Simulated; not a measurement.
# Fe2O3Tl2, revPBE: a self-consistent calculation at fixed positions

Program: an electronic-structure code (development build), plane waves with its own PAW datasets. The cell is a crystal's, with a point defect. It was generated, and needn't be a real material.

## Input

Lengths are in Å, energies in eV and positions fractional. Keys for the starting density, mixing and convergence are left out.

```yaml
crystal:
  lattice:
    - [5.343038, 0.012141, 0.010921]
    - [-2.661005, 4.716578, -0.028152]
    - [0.002578, -3.17143, 4.801218]
  atoms:
    - { symbol: Fe, position: [0.374976, 0.740378, 0.115891] }
    - { symbol: Fe, position: [0.626628, 0.252481, 0.888801] }
    - { symbol: O, position: [0.486585, 0.981977, 0.491717] }
    - { symbol: O, position: [0.017921, 0.515637, 0.008247] }
    - { symbol: O, position: [0.509133, 0.511093, 0.005913] }
    - { symbol: Tl, position: [0.134145, 0.250948, 0.380584] }
    - { symbol: Tl, position: [0.868764, 0.745666, 0.630298] }
kpoints:
  mp_grid: { grid: [4, 5, 4], shift: [0.5, 0.5, 0.0] }
magnetization:
  spin_polarized: false
scf:
  occupations: { method: methfessel_paxton, width: 0.0106 }
  lower_state_search: "off"
hamiltonian:
  pseudopotentials: { kind: paw }
  xc: revpbe
basis:
  ecutwfc: 420
```

## Result

- Free energy: -33578.6335 eV per cell, -4796.9476 eV per atom (its zero depends on the PAW datasets)
- Energy extrapolated to zero smearing: -33578.6335 eV per cell
- Valence electrons: 76
- k-points at the start of the run: 40
- Spin: not polarised

Electrons near each atom are the smooth valence density's integral over a sphere (radii in Å: Fe 1.40, O 0.95, Tl 1.40). The spheres may overlap, only waves up to 11 Å⁻¹ are summed, and the values aren't ionic charges.

| Atom | Electrons |
|---|---|
| Fe 1 | 18.10 |
| Fe 2 | 17.04 |
| O 3 | 5.63 |
| O 4 | 5.87 |
| O 5 | 5.90 |
| Tl 6 | 11.15 |
| Tl 7 | 11.16 |

Long-wave Fourier components of the smooth valence density, as its integral over the cell times exp(-iG·r), in electrons:

| h k l | d, Å | Re | Im |
|---|---|---|---|
| 0 0 1 | 4.786 | 12.2 | -0.57 |
| 0 1 -1 | 4.499 | -20.5 | 0.00 |
| 1 0 0 | 4.430 | -11.6 | -0.72 |
| 1 -1 0 | 4.406 | -10.0 | 0.49 |
| 0 1 0 | 3.928 | -6.24 | 1.37 |
| 1 -1 1 | 3.913 | 3.47 | 0.39 |
| 1 0 -1 | 3.910 | 4.14 | -0.02 |
| 0 1 -2 | 2.871 | -39.2 | -2.18 |
| 1 0 1 | 2.842 | -30.7 | 1.30 |
| 1 -1 -1 | 2.828 | -30.5 | -0.23 |
| 1 1 -1 | 2.718 | 37.7 | 2.01 |
| 1 -2 1 | 2.707 | 37.6 | -2.58 |
| 2 -1 0 | 2.671 | 29.2 | -0.10 |
| 1 -1 2 | 2.451 | 1.29 | -0.13 |

This state isn't known to be the ground state.
